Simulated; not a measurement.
# Bi2CO5, a composed functional: a self-consistent calculation at fixed positions

Program: an electronic-structure code (development build), plane waves with its own PAW datasets. The cell matches entry 9004677 of the Crystallography Open Database, at 1.043 times its volume per atom.

## Input

Lengths are in Å, energies in eV and positions fractional. Keys for the starting density, mixing and convergence are left out.

```yaml
crystal:
  lattice:
    - [0.0, 3.916185, 0.0]
    - [3.919227, 0.0, 0.0]
    - [1.959614, 1.958093, -6.933433]
  atoms:
    - { symbol: Bi, position: [0.0, 0.0, 0.0] }
    - { symbol: Bi, position: [0.68433, 0.68433, 0.63134] }
    - { symbol: C, position: [0.338, 0.338, 0.324] }
    - { symbol: O, position: [0.604, 0.104, 0.792] }
    - { symbol: O, position: [0.102, 0.602, 0.796] }
    - { symbol: O, position: [0.591, 0.305, 0.39] }
    - { symbol: O, position: [0.019, 0.305, 0.39] }
    - { symbol: O, position: [0.443, 0.443, 0.114] }
kpoints:
  mp_grid: { grid: [5, 5, 3], shift: [0.5, 0.5, 0.0] }
magnetization:
  spin_polarized: false
scf:
  occupations: { method: fermi_dirac, width: 0.0499 }
  lower_state_search: "off"
hamiltonian:
  pseudopotentials: { kind: paw }
  xc: { exchange: r2scan, correlation: pbesol }
basis:
  ecutwfc: 500
```

## Result

- Free energy: -27947.5322 eV per cell, -3493.4415 eV per atom (its zero depends on the PAW datasets)
- Energy extrapolated to zero smearing: -27947.5316 eV per cell
- Valence electrons: 64
- k-points at the start of the run: 38
- Spin: not polarised

Electrons near each atom are the smooth valence density's integral over a sphere (radii in Å: Bi 1.40, C 1.06, O 0.95). The spheres may overlap, only waves up to 11 Å⁻¹ are summed, and the values aren't ionic charges.

| Atom | Electrons |
|---|---|
| Bi 1 | 12.39 |
| Bi 2 | 12.63 |
| C 3 | 6.15 |
| O 4 | 5.71 |
| O 5 | 5.70 |
| O 6 | 6.19 |
| O 7 | 6.19 |
| O 8 | 5.77 |

Long-wave Fourier components of the smooth valence density, as its integral over the cell times exp(-iG·r), in electrons:

| h k l | d, Å | Re | Im |
|---|---|---|---|
| 0 0 1 | 6.933 | 1.20 | 6.34 |
| 0 1 0 | 3.772 | -3.89 | -4.82 |
| 0 1 1 | 3.772 | -3.89 | 4.82 |
| 1 0 0 | 3.769 | 0.43 | 7.06 |
| 1 0 1 | 3.769 | 0.43 | -7.06 |
| 0 0 2 | 3.467 | 1.15 | 2.73 |
| 0 1 -1 | 2.989 | 22.6 | -2.06 |
| 0 1 2 | 2.989 | 22.6 | 2.06 |
| 1 0 2 | 2.988 | 13.4 | 7.74 |
| 1 0 -1 | 2.988 | 13.4 | -7.74 |
| 1 -1 0 | 2.770 | 10.0 | 0.00 |
| 1 1 1 | 2.770 | 10.0 | 0.00 |
| 1 1 2 | 2.572 | 3.44 | -6.00 |
| 1 1 0 | 2.572 | 3.44 | 6.00 |

This state isn't known to be the ground state.
